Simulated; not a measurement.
# Co2RbO6Zr7, r2SCAN: a self-consistent calculation at fixed positions

Program: an electronic-structure code (development build), plane waves with its own PAW datasets. The cell is a known structure type with other elements put in, at an estimated volume. It was generated, and needn't be a real material.

## Input

Lengths are in Å, energies in eV and positions fractional. Keys for the starting density, mixing and convergence are left out.

```yaml
crystal:
  lattice:
    - [0.0, 4.168464, 0.0]
    - [5.166285, -2.084232, 0.0]
    - [0.185342, 0.0, -10.209907]
  atoms:
    - { symbol: Co, position: [0.5833, 0.1666, 0.7589] }
    - { symbol: Co, position: [0.4167, 0.8334, 0.2411] }
    - { symbol: Rb, position: [0.0, 0.0, 0.0] }
    - { symbol: O, position: [0.6755, 0.351, 0.6058] }
    - { symbol: O, position: [0.3245, 0.649, 0.3942] }
    - { symbol: O, position: [0.3158, 0.6316, 0.1069] }
    - { symbol: O, position: [0.6842, 0.3684, 0.8931] }
    - { symbol: Zr, position: [0.2728, 0.5456, 0.8967] }
    - { symbol: Zr, position: [0.7272, 0.4544, 0.1033] }
    - { symbol: Zr, position: [0.5, 0.0, 0.5] }
    - { symbol: Zr, position: [0.8531, 0.7062, 0.7227] }
    - { symbol: Zr, position: [0.1469, 0.2938, 0.2773] }
    - { symbol: O, position: [0.417, 0.834, 0.7323] }
    - { symbol: O, position: [0.583, 0.166, 0.2677] }
    - { symbol: Zr, position: [0.2352, 0.4704, 0.5934] }
    - { symbol: Zr, position: [0.7648, 0.5296, 0.4066] }
kpoints:
  mp_grid: { grid: [5, 4, 2], shift: [0.0, 0.5, 0.0] }
magnetization:
  spin_polarized: false
scf:
  occupations: { method: fermi_dirac, width: 0.089 }
  lower_state_search: "off"
hamiltonian:
  pseudopotentials: { kind: paw }
  xc: r2scan
basis:
  ecutwfc: 500
```

## Result

- Free energy: -46318.5704 eV per cell, -2894.9107 eV per atom (its zero depends on the PAW datasets)
- Energy extrapolated to zero smearing: -46318.4540 eV per cell
- Valence electrons: 163
- k-points at the start of the run: 20
- Spin: not polarised

Electrons near each atom are the smooth valence density's integral over a sphere (radii in Å: Co 1.39, Rb 1.40, O 0.95, Zr 1.40). The spheres may overlap, only waves up to 11 Å⁻¹ are summed, and the values aren't ionic charges.

| Atom | Electrons |
|---|---|
| Co 1 | 18.25 |
| Co 2 | 18.25 |
| Rb 3 | 7.69 |
| O 4 | 5.94 |
| O 5 | 5.94 |
| O 6 | 5.83 |
| O 7 | 5.83 |
| Zr 8 | 10.42 |
| Zr 9 | 10.42 |
| Zr 10 | 10.23 |
| Zr 11 | 10.50 |
| Zr 12 | 10.50 |
| O 13 | 5.87 |
| O 14 | 5.87 |
| Zr 15 | 10.58 |
| Zr 16 | 10.58 |

Long-wave Fourier components of the smooth valence density, as its integral over the cell times exp(-iG·r), in electrons:

| h k l | d, Å | Re | Im |
|---|---|---|---|
| 0 0 1 | 10.210 | -7.09 | 0.00 |
| 0 1 0 | 5.165 | -18.0 | 0.00 |
| 0 0 2 | 5.105 | -25.3 | 0.00 |
| 0 1 1 | 4.643 | 7.95 | 0.00 |
| 0 1 -1 | 4.576 | -10.2 | 0.00 |
| 1 0 0 | 3.866 | -34.9 | 0.00 |
| 1 -1 0 | 3.866 | -34.9 | 0.00 |
| 0 1 2 | 3.664 | -12.2 | 0.00 |
| 1 0 1 | 3.623 | -6.57 | 0.00 |
| 1 -1 -1 | 3.623 | -6.57 | 0.00 |
| 1 0 -1 | 3.607 | 22.2 | 0.00 |
| 1 -1 1 | 3.607 | 22.2 | 0.00 |
| 0 1 -2 | 3.598 | -16.8 | 0.00 |
| 0 0 3 | 3.403 | 0.38 | 0.00 |

This state isn't known to be the ground state.
